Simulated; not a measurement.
# Co3B2Sm, PBE +U with spin-orbit coupling: a self-consistent calculation at fixed positions

Program: an electronic-structure code (development build), plane waves with its own PAW datasets. The cell is a known structure type with other elements put in, at an estimated volume. It was generated, and needn't be a real material.

## Input

Lengths are in Å, energies in eV and positions fractional. Keys for the starting density, mixing and convergence are left out.

```yaml
crystal:
  lattice:
    - [2.547566, 4.412509, 0.0]
    - [-2.547566, 4.412509, 0.0]
    - [0.0, 0.0, 3.058488]
  atoms:
    - { symbol: Co, position: [0.5, 0.5, 0.5], spin: 3, spin_axis: [0.0, 0.0, 1.0] }
    - { symbol: Co, position: [0.5, 0.0, 0.5], spin: -3, spin_axis: [0.0, 0.0, 1.0] }
    - { symbol: Co, position: [0.0, 0.5, 0.5], spin: 3, spin_axis: [0.0, 0.0, 1.0] }
    - { symbol: B, position: [0.3333, 0.3334, 0.0] }
    - { symbol: B, position: [0.6666, 0.6667, 0.0] }
    - { symbol: Sm, position: [0.0, 0.0, 0.0], spin: -5, spin_axis: [0.0, 0.0, 1.0] }
kpoints:
  mp_grid: { grid: [4, 4, 6], shift: [0.0, 0.0, 0.0] }
magnetization:
  noncollinear: true
  spin_orbit: true
scf:
  occupations: { method: fermi_dirac }
hamiltonian:
  pseudopotentials: { kind: paw_fr }
  xc: pbe
  hubbard:
    sites:
      - { species: Co, l: d, u: 5.03, j: 0.79 }
      - { species: Sm, l: f, u: 5.61, j: 0.45 }
    projectors: all-electron-ortho-atomic
basis:
  ecutwfc: 420
```

## Result

- Free energy: -23936.8470 eV per cell, -3989.4745 eV per atom (its zero depends on the PAW datasets)
- Energy extrapolated to zero smearing: -23936.8127 eV per cell
- Valence electrons: 73
- k-points at the start of the run: 64
- Spin: spinor wavefunctions
- Total spin moment of the cell: about (0.0, 0.0, -4.1) μB

Electrons near each atom are the smooth valence density's integral over a sphere (radii in Å: Co 1.39, B 1.15, Sm 1.40). The spheres may overlap, only waves up to 11 Å⁻¹ are summed, and the values aren't ionic charges. The spin moments are the program's own, under a smooth weight round each atom that overlaps its neighbours', so an atom can show some of a neighbour's spin and they needn't add up to the total.

| Atom | Electrons | Spin moment (x, y, z), μB |
|---|---|---|
| Co 1 | 17.16 | 0.00, 0.00, 1.41 |
| Co 2 | 17.16 | 0.00, 0.00, -1.50 |
| Co 3 | 17.16 | 0.00, 0.00, 1.41 |
| B 4 | 2.90 | 0.00, 0.00, 0.02 |
| B 5 | 2.90 | 0.00, 0.00, 0.02 |
| Sm 6 | 13.79 | 0.00, 0.00, -4.86 |

Eigenvalues of the Hubbard occupation matrices (spin and orbital together):

- Co 1 3d: 0.18 0.23 0.80 0.84 0.91 0.91 0.93 0.95 0.95 0.97
- Co 2 3d: 0.17 0.22 0.79 0.85 0.92 0.92 0.94 0.95 0.95 0.96
- Co 3 3d: 0.18 0.23 0.80 0.84 0.91 0.91 0.93 0.95 0.95 0.97
- Sm 6 4f: 0.01 0.01 0.01 0.01 0.01 0.01 0.01 0.03 0.11 0.99 0.99 0.99 1.00 1.00

Long-wave Fourier components of the smooth valence density, as its integral over the cell times exp(-iG·r), in electrons:

| h k l | d, Å | Re | Im |
|---|---|---|---|
| 0 1 0 | 4.412 | -5.11 | 0.00 |
| 1 0 0 | 4.412 | -5.12 | 0.00 |
| 1 1 0 | 4.412 | -5.12 | 0.00 |
| 0 0 1 | 3.058 | -26.5 | 0.00 |
| 1 -1 0 | 2.548 | -2.38 | 0.00 |
| 1 2 0 | 2.548 | -2.38 | 0.00 |
| 2 1 0 | 2.548 | -2.38 | 0.00 |
| 0 1 1 | 2.514 | 17.4 | 0.00 |
| 0 1 -1 | 2.514 | 17.4 | 0.00 |
| 1 0 1 | 2.514 | 17.4 | 0.00 |
| 1 0 -1 | 2.514 | 17.4 | 0.00 |
| 1 1 1 | 2.514 | 17.4 | 0.00 |
| 1 1 -1 | 2.514 | 17.4 | 0.00 |
| 0 2 0 | 2.206 | 36.2 | 0.00 |

This state isn't known to be the ground state. An open f shell has many self-consistent states, and a run often ends in a higher one.
